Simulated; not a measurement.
# Ag2S2O2La2, r2SCAN: a self-consistent calculation at fixed positions

Program: an electronic-structure code (development build), plane waves with its own PAW datasets. The cell is a crystal's, with a point defect. It was generated, and needn't be a real material.

## Input

Lengths are in Å, energies in eV and positions fractional. Keys for the starting density, mixing and convergence are left out.

```yaml
crystal:
  lattice:
    - [4.107893, 0.12384, 0.016961]
    - [0.12384, 3.952133, 0.080956]
    - [0.037855, 0.180681, 8.98584]
  atoms:
    - { symbol: Ag, position: [0.748543, 0.26544, 0.483016] }
    - { symbol: S, position: [0.241682, 0.73944, 0.502312] }
    - { symbol: O, position: [0.72454, 0.250001, 0.001243] }
    - { symbol: O, position: [0.265475, 0.759651, 0.990816] }
    - { symbol: S, position: [0.233022, 0.233802, 0.692829] }
    - { symbol: Ag, position: [0.746099, 0.751203, 0.315804] }
    - { symbol: La, position: [0.221208, 0.267885, 0.135513] }
    - { symbol: La, position: [0.73763, 0.758656, 0.867655] }
kpoints:
  mp_grid: { grid: [5, 5, 2], shift: [0.0, 0.0, 0.0] }
magnetization:
  spin_polarized: false
scf:
  occupations: { method: fermi_dirac }
  lower_state_search: "off"
hamiltonian:
  pseudopotentials: { kind: paw }
  xc: r2scan
basis:
  ecutwfc: 500
```

## Result

- Free energy: -30693.3857 eV per cell, -3836.6732 eV per atom (its zero depends on the PAW datasets)
- Energy extrapolated to zero smearing: -30693.3317 eV per cell
- Valence electrons: 84
- k-points at the start of the run: 26
- Spin: not polarised

Electrons near each atom are the smooth valence density's integral over a sphere (radii in Å: Ag 1.40, S 1.32, O 0.95, La 1.40). The spheres may overlap, only waves up to 11 Å⁻¹ are summed, and the values aren't ionic charges.

| Atom | Electrons |
|---|---|
| Ag 1 | 18.18 |
| S 2 | 5.20 |
| O 3 | 5.76 |
| O 4 | 5.77 |
| S 5 | 5.30 |
| Ag 6 | 18.30 |
| La 7 | 8.28 |
| La 8 | 8.33 |

Long-wave Fourier components of the smooth valence density, as the integral over the cell of the density times exp(-iG·r), in electrons:

| h k l | d, Å | Re | Im |
|---|---|---|---|
| 0 0 1 | 8.980 | -8.09 | -13.0 |
| 0 0 2 | 4.490 | 14.9 | 12.6 |
| 1 0 0 | 4.102 | -0.62 | 22.4 |
| 0 1 0 | 3.944 | -1.19 | -0.03 |
| 1 0 1 | 3.740 | 9.45 | -15.7 |
| 1 0 -1 | 3.722 | -11.4 | -14.9 |
| 0 1 1 | 3.666 | 8.04 | 7.38 |
| 0 1 -1 | 3.559 | -4.98 | 5.19 |
| 1 0 2 | 3.038 | -22.7 | 1.84 |
| 0 1 2 | 3.024 | -18.4 | -15.9 |
| 1 0 -2 | 3.019 | 20.0 | 4.87 |
| 0 0 3 | 2.993 | 2.28 | -0.28 |
| 1 1 0 | 2.934 | 1.16 | -1.88 |
| 0 1 -2 | 2.906 | 14.9 | -16.2 |

This state isn't known to be the ground state.
